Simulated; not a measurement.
# Gd2SnNPb, HSE06: a self-consistent calculation at fixed positions

Program: an electronic-structure code (development build), plane waves with its own PAW datasets. The cell is a crystal's, with a point defect. It was generated, and needn't be a real material.

## Input

Lengths are in Å, energies in eV and positions fractional. Keys for the starting density, mixing and convergence are left out.

```yaml
crystal:
  lattice:
    - [4.89888, 0.007892, 0.007189]
    - [0.007892, 4.898047, 0.009031]
    - [0.007189, 0.009031, 4.907956]
  atoms:
    - { symbol: Gd, position: [0.498287, 0.489253, 0.002902], spin: 7.0 }
    - { symbol: Sn, position: [0.006394, 0.469576, 0.499594], spin: 0.0 }
    - { symbol: Gd, position: [0.495591, 0.01868, 0.511084], spin: 7.0 }
    - { symbol: "N", position: [0.504803, 0.493149, 0.521645], spin: 0.0 }
    - { symbol: Pb, position: [0.018939, 0.99118, 0.022997], spin: 0.0 }
kpoints:
  mp_grid: { grid: [2, 2, 2], shift: [0, 0, 0] }
magnetization:
  spin_polarized: true
scf:
  occupations: { method: fermi_dirac }
hamiltonian:
  pseudopotentials: { kind: paw }
  xc: hse06
basis:
  ecutwfc: 420
```

## Result

The hybrid ran on the mesh above. Its free energy and density were then corrected to a 4×4×4 mesh, by adding the change that a PBE run showed between the two meshes.

- Free energy: -36994.8543 eV per cell, -7398.9709 eV per atom (its zero depends on the PAW datasets)
- Valence electrons: 69
- k-points at the start of the run: 8
- Spin: collinear
- Total spin moment of the cell: about 14.4 μB

Electrons near each atom are the smooth valence density's integral over a sphere (radii in Å: Gd 1.40, Sn 1.40, N 1.02, Pb 1.40). The spheres may overlap, only waves up to 11 Å⁻¹ are summed, and the values aren't ionic charges. The spin moments are the program's own, from other spheres that don't overlap.

| Atom | Electrons | Spin moment, μB |
|---|---|---|
| Gd 1 | 15.68 | 6.95 |
| Sn 2 | 12.19 | -0.02 |
| Gd 3 | 15.70 | 6.94 |
| N 4 | 4.84 | -0.11 |
| Pb 5 | 12.13 | -0.08 |

Long-wave Fourier components of the smooth valence density, as its integral over the cell times exp(-iG·r), in electrons:

| h k l | d, Å | Re | Im |
|---|---|---|---|
| 0 0 1 | 4.908 | -4.74 | -0.26 |
| 1 0 0 | 4.899 | -10.8 | -2.17 |
| 0 1 0 | 4.898 | -4.57 | -4.30 |
| 0 1 1 | 3.473 | -1.50 | 2.19 |
| 1 0 1 | 3.472 | 3.05 | -2.93 |
| 1 1 0 | 3.469 | 3.47 | 0.11 |
| 1 0 -1 | 3.462 | 3.31 | 1.81 |
| 0 1 -1 | 3.461 | -1.85 | 3.70 |
| 1 -1 0 | 3.458 | 3.58 | -2.04 |
| 1 1 1 | 2.839 | 30.8 | -0.81 |
| 1 -1 -1 | 2.828 | 30.6 | -0.48 |
| 1 1 -1 | 2.827 | 30.9 | 1.96 |
| 1 -1 1 | 2.826 | 30.5 | -3.22 |
| 0 0 2 | 2.454 | 31.9 | -3.93 |

This state isn't known to be the ground state.
